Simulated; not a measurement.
# PbBr2F2, PBE: a self-consistent calculation at fixed positions

Program: an electronic-structure code (development build), plane waves with its own PAW datasets. The cell is a crystal's, with a point defect. It was generated, and needn't be a real material.

## Input

Lengths are in Å, energies in eV and positions fractional. Keys for the starting density, mixing and convergence are left out.

```yaml
crystal:
  lattice:
    - [4.099494, -0.014248, -0.031291]
    - [-0.014248, 4.104118, 0.005623]
    - [-0.056818, 0.01021, 7.30895]
  atoms:
    - { symbol: Pb, position: [0.475663, 0.019043, 0.782703] }
    - { symbol: Br, position: [0.005845, 0.491477, 0.65868] }
    - { symbol: Br, position: [0.560917, 0.930483, 0.336824] }
    - { symbol: F, position: [0.514494, 0.499421, 0.014017] }
    - { symbol: F, position: [0.004089, 0.010277, 0.983927] }
kpoints:
  mp_grid: { grid: [5, 5, 3], shift: [0.5, 0.5, 0.5] }
magnetization:
  spin_polarized: false
scf:
  occupations: { method: fermi_dirac }
  lower_state_search: "off"
hamiltonian:
  pseudopotentials: { kind: paw }
  xc: pbe
basis:
  ecutwfc: 420
```

## Result

- Free energy: -19087.5663 eV per cell, -3817.5133 eV per atom (its zero depends on the PAW datasets)
- Energy extrapolated to zero smearing: -19087.4295 eV per cell
- Valence electrons: 42
- k-points at the start of the run: 38
- Spin: not polarised

Electrons near each atom are the smooth valence density's integral over a sphere (radii in Å: Pb 1.40, Br 1.40, F 0.96). The spheres may overlap, only waves up to 11 Å⁻¹ are summed, and the values aren't ionic charges.

| Atom | Electrons |
|---|---|
| Pb 1 | 11.71 |
| Br 2 | 5.99 |
| Br 3 | 5.69 |
| F 4 | 6.52 |
| F 5 | 6.56 |

Long-wave Fourier components of the smooth valence density, as its integral over the cell times exp(-iG·r), in electrons:

| h k l | d, Å | Re | Im |
|---|---|---|---|
| 0 0 1 | 7.308 | 9.70 | 11.8 |
| 0 1 0 | 4.104 | 8.89 | 0.00 |
| 1 0 0 | 4.099 | -8.87 | 0.36 |
| 0 0 2 | 3.654 | 0.44 | 3.47 |
| 1 0 -1 | 3.599 | -4.47 | 0.79 |
| 0 1 1 | 3.583 | 4.41 | 2.34 |
| 0 1 -1 | 3.574 | -0.60 | -4.95 |
| 1 0 1 | 3.552 | 0.76 | -1.82 |
| 1 -1 0 | 2.910 | -0.66 | -0.08 |
| 1 1 0 | 2.890 | -1.66 | -1.36 |
| 1 0 -2 | 2.749 | 6.51 | 5.68 |
| 0 1 2 | 2.733 | -6.81 | 8.58 |
| 0 1 -2 | 2.725 | -5.53 | -8.48 |
| 1 -1 -1 | 2.716 | 8.08 | 5.21 |

This state isn't known to be the ground state.
